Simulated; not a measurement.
# Li4Mn2Si2O8, a composed functional: a self-consistent calculation at fixed positions

Program: an electronic-structure code (development build), plane waves with its own PAW datasets. The cell is a slab in vacuum. It was generated, and needn't be a real material.

## Input

Lengths are in Å, energies in eV and positions fractional. Keys for the starting density, mixing and convergence are left out.

```yaml
crystal:
  lattice:
    - [8.113641, 0.0, 0.0]
    - [-0.059356, -4.896024, 0.0]
    - [0.0, 0.0, 14.036184]
  atoms:
    - { symbol: Li, position: [0.773598, 0.021328, 0.020403] }
    - { symbol: Li, position: [0.912713, 0.497866, 0.12424] }
    - { symbol: Li, position: [0.479416, 0.948004, 0.157814] }
    - { symbol: Li, position: [0.626527, 0.419852, 0.258251] }
    - { symbol: Mn, position: [0.825511, 0.974891, 0.230585] }
    - { symbol: Mn, position: [0.256815, 0.527794, 0.189074] }
    - { symbol: Si, position: [0.116176, 0.992591, 0.085216] }
    - { symbol: Si, position: [0.565748, 0.515572, 0.042722] }
    - { symbol: O, position: [0.572192, 0.165323, 0.040731] }
    - { symbol: O, position: [0.146123, 0.668383, 0.087231] }
    - { symbol: O, position: [0.864852, 0.565869, 0.248747] }
    - { symbol: O, position: [0.258298, 0.081296, 0.161131] }
    - { symbol: O, position: [0.931222, 0.122372, 0.098235] }
    - { symbol: O, position: [0.733487, 0.614421, 0.026116] }
    - { symbol: O, position: [0.644415, 0.114642, 0.275636] }
    - { symbol: O, position: [0.512245, 0.613084, 0.146124] }
kpoints:
  mp_grid: { grid: [3, 4, 1], shift: [0.0, 0.0, 0.0] }
magnetization:
  spin_polarized: false
scf:
  occupations: { method: fermi_dirac }
  lower_state_search: "off"
hamiltonian:
  pseudopotentials: { kind: paw }
  xc: { exchange: r2scan, correlation: pbesol }
basis:
  ecutwfc: 500
```

## Result

- Free energy: -14478.7937 eV per cell, -904.9246 eV per atom (its zero depends on the PAW datasets)
- Energy extrapolated to zero smearing: -14478.6559 eV per cell
- Valence electrons: 98
- k-points at the start of the run: 7
- Spin: not polarised

Electrons near each atom are the smooth valence density's integral over a sphere (radii in Å: Li 1.40, Mn 1.40, Si 1.40, O 0.95). The spheres may overlap, only waves up to 11 Å⁻¹ are summed, and the values aren't ionic charges.

| Atom | Electrons |
|---|---|
| Li 1 | 4.01 |
| Li 2 | 3.77 |
| Li 3 | 4.12 |
| Li 4 | 4.53 |
| Mn 5 | 14.63 |
| Mn 6 | 14.36 |
| Si 7 | 6.09 |
| Si 8 | 6.74 |
| O 9 | 5.75 |
| O 10 | 5.89 |
| O 11 | 5.56 |
| O 12 | 5.81 |
| O 13 | 5.85 |
| O 14 | 5.95 |
| O 15 | 5.73 |
| O 16 | 5.90 |

Long-wave Fourier components of the smooth valence density, as its integral over the cell times exp(-iG·r), in electrons:

| h k l | d, Å | Re | Im |
|---|---|---|---|
| 0 0 1 | 14.036 | 47.8 | -69.4 |
| 1 0 0 | 8.113 | 0.52 | 13.3 |
| 1 0 1 | 7.024 | 5.55 | -0.89 |
| 1 0 -1 | 7.024 | -7.68 | 4.41 |
| 0 0 2 | 7.018 | -20.5 | -46.8 |
| 1 0 2 | 5.308 | -14.4 | -3.04 |
| 1 0 -2 | 5.308 | 6.46 | 1.14 |
| 0 1 0 | 4.896 | -0.17 | 3.06 |
| 0 0 3 | 4.679 | -17.1 | 2.91 |
| 0 1 1 | 4.623 | -0.17 | 2.14 |
| 0 1 -1 | 4.623 | -4.99 | 3.22 |
| 1 -1 0 | 4.215 | 0.65 | 10.8 |
| 1 1 0 | 4.170 | 7.64 | 19.3 |
| 2 0 0 | 4.056 | -18.6 | 2.04 |

This state isn't known to be the ground state.
